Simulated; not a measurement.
# Ag2P2Ba2, PBE: a self-consistent calculation at fixed positions

Program: an electronic-structure code (development build), plane waves with its own PAW datasets. The cell is a known structure type with other elements put in, at an estimated volume. It was generated, and needn't be a real material.

## Input

Lengths are in Å, energies in eV and positions fractional. Keys for the starting density, mixing and convergence are left out.

```yaml
crystal:
  lattice:
    - [2.286008, 3.959477, 0.0]
    - [-2.286008, 3.959477, 0.0]
    - [0.0, 0.0, 8.674258]
  atoms:
    - { symbol: Ag, position: [0.0, 0.0, 0.0] }
    - { symbol: Ag, position: [0.0, 0.0, 0.5] }
    - { symbol: P, position: [0.3333, 0.3334, 0.75] }
    - { symbol: P, position: [0.6666, 0.6667, 0.25] }
    - { symbol: Ba, position: [0.3333, 0.3334, 0.25] }
    - { symbol: Ba, position: [0.6666, 0.6667, 0.75] }
kpoints:
  mp_grid: { grid: [5, 5, 2], shift: [0.0, 0.0, 0.0] }
magnetization:
  spin_polarized: false
scf:
  occupations: { method: fermi_dirac }
  lower_state_search: "off"
hamiltonian:
  pseudopotentials: { kind: paw }
  xc: pbe
basis:
  ecutwfc: 420
```

## Result

- Free energy: -28589.3663 eV per cell, -4764.8944 eV per atom (its zero depends on the PAW datasets)
- Energy extrapolated to zero smearing: -28589.3254 eV per cell
- Valence electrons: 68
- k-points at the start of the run: 18
- Spin: not polarised

Electrons near each atom are the smooth valence density's integral over a sphere (radii in Å: Ag 1.40, P 1.39, Ba 1.40). The spheres may overlap, only waves up to 11 Å⁻¹ are summed, and the values aren't ionic charges.

| Atom | Electrons |
|---|---|
| Ag 1 | 17.90 |
| Ag 2 | 17.90 |
| P 3 | 4.51 |
| P 4 | 4.51 |
| Ba 5 | 7.64 |
| Ba 6 | 7.64 |

Long-wave Fourier components of the smooth valence density, as its integral over the cell times exp(-iG·r), in electrons:

| h k l | d, Å | Re | Im |
|---|---|---|---|
| 0 0 2 | 4.337 | 12.8 | 0.00 |
| 0 1 0 | 3.959 | 21.7 | 0.00 |
| 1 0 0 | 3.959 | 21.7 | 0.00 |
| 1 1 0 | 3.959 | 21.7 | 0.00 |
| 0 1 1 | 3.602 | -3.55 | 0.00 |
| 0 1 -1 | 3.602 | 3.55 | 0.00 |
| 1 0 1 | 3.602 | -3.55 | 0.00 |
| 1 0 -1 | 3.602 | 3.55 | 0.00 |
| 1 1 1 | 3.602 | 3.55 | 0.00 |
| 1 1 -1 | 3.602 | -3.55 | 0.00 |
| 0 1 2 | 2.924 | 29.8 | 0.00 |
| 0 1 -2 | 2.924 | 29.8 | 0.00 |
| 1 0 2 | 2.924 | 29.8 | 0.00 |
| 1 0 -2 | 2.924 | 29.8 | 0.00 |

This state isn't known to be the ground state.
